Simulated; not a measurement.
# K2TiS2O6, a composed functional: a self-consistent calculation at fixed positions

Program: an electronic-structure code (development build), plane waves with its own PAW datasets. The cell is a known structure type with other elements put in, at an estimated volume. It was generated, and needn't be a real material.

## Input

Lengths are in Å, energies in eV and positions fractional. Keys for the starting density, mixing and convergence are left out.

```yaml
crystal:
  lattice:
    - [5.57951203, 0.0, 0.0]
    - [-2.78975551, 4.83199927, 0.0]
    - [0.0, -3.2213298, 6.18539958]
  atoms:
    - { symbol: K, position: [0.80396, 0.60782, 0.41178] }
    - { symbol: K, position: [0.19604, 0.39218, 0.58822] }
    - { symbol: Ti, position: [0.0, 0.0, 0.0] }
    - { symbol: S, position: [0.624, 0.2479, 0.8719] }
    - { symbol: S, position: [0.376, 0.7521, 0.1281] }
    - { symbol: O, position: [0.74196, 0.01822, 0.76018] }
    - { symbol: O, position: [0.74196, 0.48392, 0.76018] }
    - { symbol: O, position: [0.27626, 0.01822, 0.76018] }
    - { symbol: O, position: [0.25804, 0.98178, 0.23982] }
    - { symbol: O, position: [0.72374, 0.98178, 0.23982] }
    - { symbol: O, position: [0.25804, 0.51608, 0.23982] }
kpoints:
  mp_grid: { grid: [4, 4, 3], shift: [0.0, 0.5, 0.0] }
magnetization:
  spin_polarized: false
scf:
  occupations: { method: fermi_dirac }
  lower_state_search: "off"
hamiltonian:
  pseudopotentials: { kind: paw }
  xc: { exchange: { pbe: 0.35, b88: 0.65 }, correlation: pbesol }
basis:
  ecutwfc: 420
```

## Result

- Free energy: -10827.5098 eV per cell, -984.3191 eV per atom (its zero depends on the PAW datasets)
- Energy extrapolated to zero smearing: -10827.3683 eV per cell
- Valence electrons: 78
- k-points at the start of the run: 24
- Spin: not polarised

Electrons near each atom are the smooth valence density's integral over a sphere (radii in Å: K 1.40, Ti 1.40, S 1.32, O 0.95). The spheres may overlap, only waves up to 11 Å⁻¹ are summed, and the values aren't ionic charges.

| Atom | Electrons |
|---|---|
| K 1 | 7.85 |
| K 2 | 7.85 |
| Ti 3 | 10.73 |
| S 4 | 6.80 |
| S 5 | 6.80 |
| O 6 | 5.72 |
| O 7 | 5.72 |
| O 8 | 5.72 |
| O 9 | 5.72 |
| O 10 | 5.72 |
| O 11 | 5.72 |

Long-wave Fourier components of the smooth valence density, as its integral over the cell times exp(-iG·r), in electrons:

| h k l | d, Å | Re | Im |
|---|---|---|---|
| 0 0 1 | 6.185 | 6.17 | 0.00 |
| 1 -1 0 | 4.676 | 5.42 | 0.00 |
| 1 0 0 | 4.676 | 5.43 | 0.00 |
| 0 1 -1 | 4.676 | 5.43 | 0.00 |
| 0 1 0 | 4.286 | 9.37 | 0.00 |
| 1 0 -1 | 4.286 | 9.37 | 0.00 |
| 1 -1 1 | 4.286 | 9.38 | 0.00 |
| 1 -1 -1 | 3.346 | -4.92 | 0.00 |
| 1 0 1 | 3.346 | -4.92 | 0.00 |
| 0 1 -2 | 3.346 | -4.92 | 0.00 |
| 0 0 2 | 3.093 | -14.9 | 0.00 |
| 0 1 1 | 2.943 | 23.5 | 0.00 |
| 1 0 -2 | 2.943 | 23.5 | 0.00 |
| 1 -1 2 | 2.943 | 23.5 | 0.00 |

This state isn't known to be the ground state.
